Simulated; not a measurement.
# La2Se4V2O2, PBE +U: a self-consistent calculation at fixed positions

Program: an electronic-structure code (development build), plane waves with its own PAW datasets. The cell is a slab in vacuum. It was generated, and needn't be a real material.

## Input

Lengths are in Å, energies in eV and positions fractional. Keys for the starting density, mixing and convergence are left out.

```yaml
crystal:
  lattice:
    - [3.804097, 0.0, 0.0]
    - [-0.066377, -8.408688, 0.0]
    - [0.0, 0.0, 21.62524778]
  atoms:
    - { symbol: La, position: [0.133547, 0.816595, 0.43391075] }
    - { symbol: La, position: [0.591185, 0.232463, 0.45654055] }
    - { symbol: Se, position: [0.536684, 0.808261, 0.55480304] }
    - { symbol: Se, position: [0.53114, 0.213451, 0.60694092] }
    - { symbol: Se, position: [0.54928, 0.536124, 0.39305908] }
    - { symbol: Se, position: [0.087502, 0.452906, 0.50523044] }
    - { symbol: V, position: [0.087873, 0.999379, 0.58306638] }
    - { symbol: V, position: [0.548814, 0.489256, 0.58178977] }
    - { symbol: O, position: [0.593381, 0.95804, 0.39930542] }
    - { symbol: O, position: [0.036766, 0.068027, 0.49284543] }
  symmetry: { detect: false, time_reversal: true }
kpoints:
  mp_grid: { grid: [5, 2, 1], shift: [0.0, 0.5, 0.0] }
magnetization:
  spin_polarized: true
scf:
  occupations: { method: fermi_dirac }
  lower_state_search: "off"
hamiltonian:
  pseudopotentials: { kind: paw }
  xc: pbe
  hubbard:
    projectors: all-electron-ortho-atomic
    sites: [{ species: V, l: d, u: 4.24, j: 0.45 }]
efield:
  axis: 3
  dipole_correction: true
basis:
  ecutwfc: 420
```

## Result

- Free energy: -41340.6720 eV per cell, -4134.0672 eV per atom (its zero depends on the PAW datasets)
- Energy extrapolated to zero smearing: -41340.6180 eV per cell
- Valence electrons: 124
- k-points at the start of the run: 5
- Spin: collinear
- Total spin moment of the cell: about 4.8 μB

Electrons near each atom are the smooth valence density's integral over a sphere (radii in Å: La 1.40, Se 1.40, V 1.40, O 0.95). The spheres may overlap, only waves up to 11 Å⁻¹ are summed, and the values aren't ionic charges. The spin moments are the program's own, from other spheres that don't overlap.

| Atom | Electrons | Spin moment, μB |
|---|---|---|
| La 1 | 8.26 | 0.00 |
| La 2 | 8.27 | 0.00 |
| Se 3 | 15.17 | -0.07 |
| Se 4 | 15.17 | -0.07 |
| Se 5 | 14.94 | -0.08 |
| Se 6 | 15.24 | -0.07 |
| V 7 | 11.93 | 1.66 |
| V 8 | 11.98 | 2.36 |
| O 9 | 5.59 | -0.01 |
| O 10 | 5.66 | -0.03 |

Long-wave Fourier components of the smooth valence density, as its integral over the cell times exp(-iG·r), in electrons:

| h k l | d, Å | Re | Im |
|---|---|---|---|
| 0 0 1 | 21.625 | -109 | 7.51 |
| 0 0 2 | 10.813 | 70.0 | -13.4 |
| 0 1 0 | 8.409 | -4.49 | -4.08 |
| 0 1 1 | 7.837 | 12.7 | 10.3 |
| 0 1 -1 | 7.837 | -4.97 | -4.43 |
| 0 0 3 | 7.208 | -22.9 | 16.6 |
| 0 1 2 | 6.638 | -14.6 | -11.3 |
| 0 1 -2 | 6.638 | 9.53 | 10.5 |
| 0 1 3 | 5.473 | 9.06 | 7.40 |
| 0 1 -3 | 5.473 | -5.56 | -10.3 |
| 0 0 4 | 5.406 | -15.2 | -16.4 |
| 0 1 4 | 4.548 | 1.01 | -1.80 |
| 0 1 -4 | 4.548 | -5.99 | 3.32 |
| 0 0 5 | 4.325 | 33.7 | 12.9 |

This state isn't known to be the ground state.
